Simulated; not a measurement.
# Te8K8Be4, a composed functional: a self-consistent calculation at fixed positions

Program: an electronic-structure code (development build), plane waves with its own PAW datasets. The cell is a slab in vacuum. It was generated, and needn't be a real material.

## Input

Lengths are in Å, energies in eV and positions fractional. Keys for the starting density, mixing and convergence are left out.

```yaml
crystal:
  lattice:
    - [9.931641, 0.0, 0.0]
    - [0.569716, 8.350462, 0.0]
    - [0.0, 0.0, 20.120523]
  atoms:
    - { symbol: Te, position: [0.363674, 0.735817, 0.030238] }
    - { symbol: Te, position: [0.840644, 0.388411, 0.228404] }
    - { symbol: Te, position: [0.13519, 0.872723, 0.195889] }
    - { symbol: Te, position: [0.610529, 0.507257, 0.394653] }
    - { symbol: Te, position: [0.115768, 0.200502, 0.011637] }
    - { symbol: Te, position: [0.567896, 0.865344, 0.21174] }
    - { symbol: Te, position: [0.840461, 0.065865, 0.395289] }
    - { symbol: Te, position: [0.413204, 0.414047, 0.196734] }
    - { symbol: K, position: [0.415849, 0.110063, 0.103541] }
    - { symbol: K, position: [0.906715, 0.756899, 0.293567] }
    - { symbol: K, position: [0.081487, 0.530019, 0.1224] }
    - { symbol: K, position: [0.561975, 0.15468, 0.314203] }
    - { symbol: K, position: [0.674401, 0.560125, 0.093551] }
    - { symbol: K, position: [0.150197, 0.198626, 0.284114] }
    - { symbol: K, position: [0.84252, 0.04181, 0.132003] }
    - { symbol: K, position: [0.312447, 0.703964, 0.330092] }
    - { symbol: Be, position: [0.37281, 0.713663, 0.159208] }
    - { symbol: Be, position: [0.821894, 0.354007, 0.369596] }
    - { symbol: Be, position: [0.121786, 0.908648, 0.063711] }
    - { symbol: Be, position: [0.610222, 0.538289, 0.252591] }
kpoints:
  mp_grid: { grid: [2, 2, 1], shift: [0.5, 0.0, 0.0] }
magnetization:
  spin_polarized: false
scf:
  occupations: { method: fermi_dirac, width: 0.0587 }
  lower_state_search: "off"
hamiltonian:
  pseudopotentials: { kind: paw }
  xc: { exchange: { rpbe: 0.63, slater: 0.37 }, correlation: pbesol }
basis:
  ecutwfc: 420
```

## Result

- Free energy: -67874.2470 eV per cell, -3393.7124 eV per atom (its zero depends on the PAW datasets)
- Energy extrapolated to zero smearing: -67874.2466 eV per cell
- Valence electrons: 208
- k-points at the start of the run: 2
- Spin: not polarised

Electrons near each atom are the smooth valence density's integral over a sphere (radii in Å: Te 1.40, K 1.40, Be 1.31). The spheres may overlap, only waves up to 11 Å⁻¹ are summed, and the values aren't ionic charges.

| Atom | Electrons |
|---|---|
| Te 1 | 14.08 |
| Te 2 | 14.16 |
| Te 3 | 14.20 |
| Te 4 | 14.11 |
| Te 5 | 14.03 |
| Te 6 | 14.17 |
| Te 7 | 14.12 |
| Te 8 | 14.19 |
| K 9 | 7.86 |
| K 10 | 7.85 |
| K 11 | 7.84 |
| K 12 | 7.87 |
| K 13 | 7.82 |
| K 14 | 7.81 |
| K 15 | 7.82 |
| K 16 | 7.80 |
| Be 17 | 1.49 |
| Be 18 | 1.48 |
| Be 19 | 1.29 |
| Be 20 | 1.42 |

Long-wave Fourier components of the smooth valence density, as its integral over the cell times exp(-iG·r), in electrons:

| h k l | d, Å | Re | Im |
|---|---|---|---|
| 0 0 1 | 20.120 | 38.8 | -146 |
| 0 0 2 | 10.060 | -36.5 | -21.1 |
| 1 0 0 | 9.909 | -9.41 | 0.49 |
| 1 0 1 | 8.889 | 12.5 | -29.2 |
| 1 0 -1 | 8.889 | -7.97 | -47.4 |
| 0 1 0 | 8.351 | 0.47 | -0.01 |
| 0 1 1 | 7.713 | 5.58 | 7.71 |
| 0 1 -1 | 7.713 | 0.20 | 3.99 |
| 1 0 2 | 7.059 | -22.2 | -12.4 |
| 1 0 -2 | 7.059 | 29.3 | -15.3 |
| 0 0 3 | 6.707 | 7.35 | -9.07 |
| 1 1 0 | 6.611 | 33.1 | -24.2 |
| 0 1 2 | 6.425 | 13.4 | -3.59 |
| 0 1 -2 | 6.425 | -7.15 | -4.95 |

This state isn't known to be the ground state.
